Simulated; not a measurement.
# Se8Re2Cu6, a composed functional: a self-consistent calculation at fixed positions

Program: an electronic-structure code (development build), plane waves with its own PAW datasets. The cell is a known structure type with other elements put in, at an estimated volume. It was generated, and needn't be a real material.

## Input

Lengths are in Å, energies in eV and positions fractional. Keys for the starting density, mixing and convergence are left out.

```yaml
crystal:
  lattice:
    - [7.744887, 0.0, 0.0]
    - [0.0, 6.707869, 0.0]
    - [0.0, 0.0, 6.426694]
  atoms:
    - { symbol: Se, position: [0.5, 0.68351, 0.64934] }
    - { symbol: Se, position: [0.0, 0.31649, 0.14934] }
    - { symbol: Re, position: [0.5, 0.67577, 0.00079] }
    - { symbol: Re, position: [0.0, 0.32423, 0.50079] }
    - { symbol: Se, position: [0.5, 0.36266, 0.12443] }
    - { symbol: Se, position: [0.0, 0.63734, 0.62443] }
    - { symbol: Cu, position: [0.25567, 0.18008, 0.98917] }
    - { symbol: Cu, position: [0.24433, 0.81992, 0.48917] }
    - { symbol: Cu, position: [0.74433, 0.18008, 0.98917] }
    - { symbol: Cu, position: [0.75567, 0.81992, 0.48917] }
    - { symbol: Se, position: [0.23839, 0.16421, 0.61509] }
    - { symbol: Se, position: [0.26161, 0.83579, 0.11509] }
    - { symbol: Se, position: [0.76161, 0.16421, 0.61509] }
    - { symbol: Se, position: [0.73839, 0.83579, 0.11509] }
    - { symbol: Cu, position: [0.5, 0.35175, 0.50364] }
    - { symbol: Cu, position: [0.0, 0.64825, 0.00364] }
kpoints:
  mp_grid: { grid: [3, 3, 3], shift: [0.0, 0.5, 0.0] }
magnetization:
  spin_polarized: false
scf:
  occupations: { method: fermi_dirac, width: 0.018 }
  lower_state_search: "off"
hamiltonian:
  pseudopotentials: { kind: paw }
  xc: { exchange: slater, correlation: vwn5 }
basis:
  ecutwfc: 420
```

## Result

- Free energy: -103620.9521 eV per cell, -6476.3095 eV per atom (its zero depends on the PAW datasets)
- Energy extrapolated to zero smearing: -103620.9472 eV per cell
- Valence electrons: 272
- k-points at the start of the run: 8
- Spin: not polarised

Electrons near each atom are the smooth valence density's integral over a sphere (radii in Å: Se 1.40, Re 1.40, Cu 1.40). The spheres may overlap, only waves up to 11 Å⁻¹ are summed, and the values aren't ionic charges.

| Atom | Electrons |
|---|---|
| Se 1 | 15.34 |
| Se 2 | 15.34 |
| Re 3 | 14.17 |
| Re 4 | 14.17 |
| Se 5 | 15.39 |
| Se 6 | 15.39 |
| Cu 7 | 18.61 |
| Cu 8 | 18.61 |
| Cu 9 | 18.61 |
| Cu 10 | 18.61 |
| Se 11 | 15.33 |
| Se 12 | 15.33 |
| Se 13 | 15.33 |
| Se 14 | 15.33 |
| Cu 15 | 18.53 |
| Cu 16 | 18.53 |

Long-wave Fourier components of the smooth valence density, as its integral over the cell times exp(-iG·r), in electrons:

| h k l | d, Å | Re | Im |
|---|---|---|---|
| 0 1 0 | 6.708 | -3.56 | 0.00 |
| 1 1 0 | 5.071 | 0.00 | 0.72 |
| 1 -1 0 | 5.071 | 0.00 | -0.72 |
| 1 0 1 | 4.946 | 1.88 | -0.97 |
| 1 0 -1 | 4.946 | 1.88 | 0.97 |
| 0 1 1 | 4.641 | 1.17 | -7.75 |
| 0 1 -1 | 4.641 | -1.17 | -7.75 |
| 1 1 1 | 3.981 | -6.64 | -1.68 |
| 1 1 -1 | 3.981 | -6.64 | 1.68 |
| 1 -1 1 | 3.981 | -6.64 | -1.68 |
| 1 -1 -1 | 3.981 | -6.64 | 1.68 |
| 2 0 0 | 3.872 | -10.9 | 0.00 |
| 0 2 0 | 3.354 | -99.7 | 0.00 |
| 2 1 0 | 3.354 | -100 | 0.00 |

This state isn't known to be the ground state.
